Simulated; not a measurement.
# AgSbLi2, LDA: a self-consistent calculation at fixed positions

Program: an electronic-structure code (development build), plane waves with its own PAW datasets. The cell is strained, with displaced atoms. It was generated, and needn't be a real material.

## Input

Lengths are in Å, energies in eV and positions fractional. Keys for the starting density, mixing and convergence are left out.

```yaml
crystal:
  lattice:
    - [-0.015344, 3.19834, 3.253437]
    - [3.258447, -0.060587, 3.298681]
    - [3.283199, 3.268336, -0.08534]
  atoms:
    - { symbol: Ag, position: [0.751685, 0.727908, 0.753206] }
    - { symbol: Sb, position: [0.995181, 0.996048, 0.007937] }
    - { symbol: Li, position: [0.253702, 0.248283, 0.261882] }
    - { symbol: Li, position: [0.500169, 0.496485, 0.510341] }
kpoints:
  mp_grid: { grid: [5, 5, 5], shift: [0.0, 0.0, 0.5] }
magnetization:
  spin_polarized: false
scf:
  occupations: { method: fermi_dirac }
  lower_state_search: "off"
hamiltonian:
  pseudopotentials: { kind: paw }
  xc: lda
basis:
  ecutwfc: 420
```

## Result

- Free energy: -14199.2040 eV per cell, -3549.8010 eV per atom (its zero depends on the PAW datasets)
- Energy extrapolated to zero smearing: -14199.2024 eV per cell
- Valence electrons: 40
- k-points at the start of the run: 63
- Spin: not polarised

Electrons near each atom are the smooth valence density's integral over a sphere (radii in Å: Ag 1.40, Sb 1.40, Li 1.40). The spheres may overlap, only waves up to 11 Å⁻¹ are summed, and the values aren't ionic charges.

| Atom | Electrons |
|---|---|
| Ag 1 | 18.14 |
| Sb 2 | 13.23 |
| Li 3 | 2.70 |
| Li 4 | 2.62 |

Long-wave Fourier components of the smooth valence density, as the integral over the cell of the density times exp(-iG·r), in electrons:

| h k l | d, Å | Re | Im |
|---|---|---|---|
| 0 0 1 | 3.864 | 8.74 | 12.2 |
| 0 1 0 | 3.826 | 6.56 | 12.6 |
| 1 0 0 | 3.756 | 8.55 | 12.7 |
| 1 1 1 | 3.733 | 10.2 | -12.2 |
| 1 1 0 | 3.317 | -3.77 | -1.13 |
| 0 1 1 | 3.278 | -3.77 | -1.81 |
| 1 0 1 | 3.262 | -3.85 | 0.28 |
| 0 1 -1 | 2.373 | 20.4 | 2.43 |
| 1 0 -1 | 2.346 | 20.3 | 0.84 |
| 1 2 1 | 2.318 | 19.7 | 2.49 |
| 1 1 2 | 2.315 | 19.9 | 0.14 |
| 1 -1 0 | 2.309 | 19.8 | -1.54 |
| 2 1 1 | 2.281 | 19.6 | 0.95 |
| 1 1 -1 | 2.024 | 3.21 | 7.35 |

This state isn't known to be the ground state.
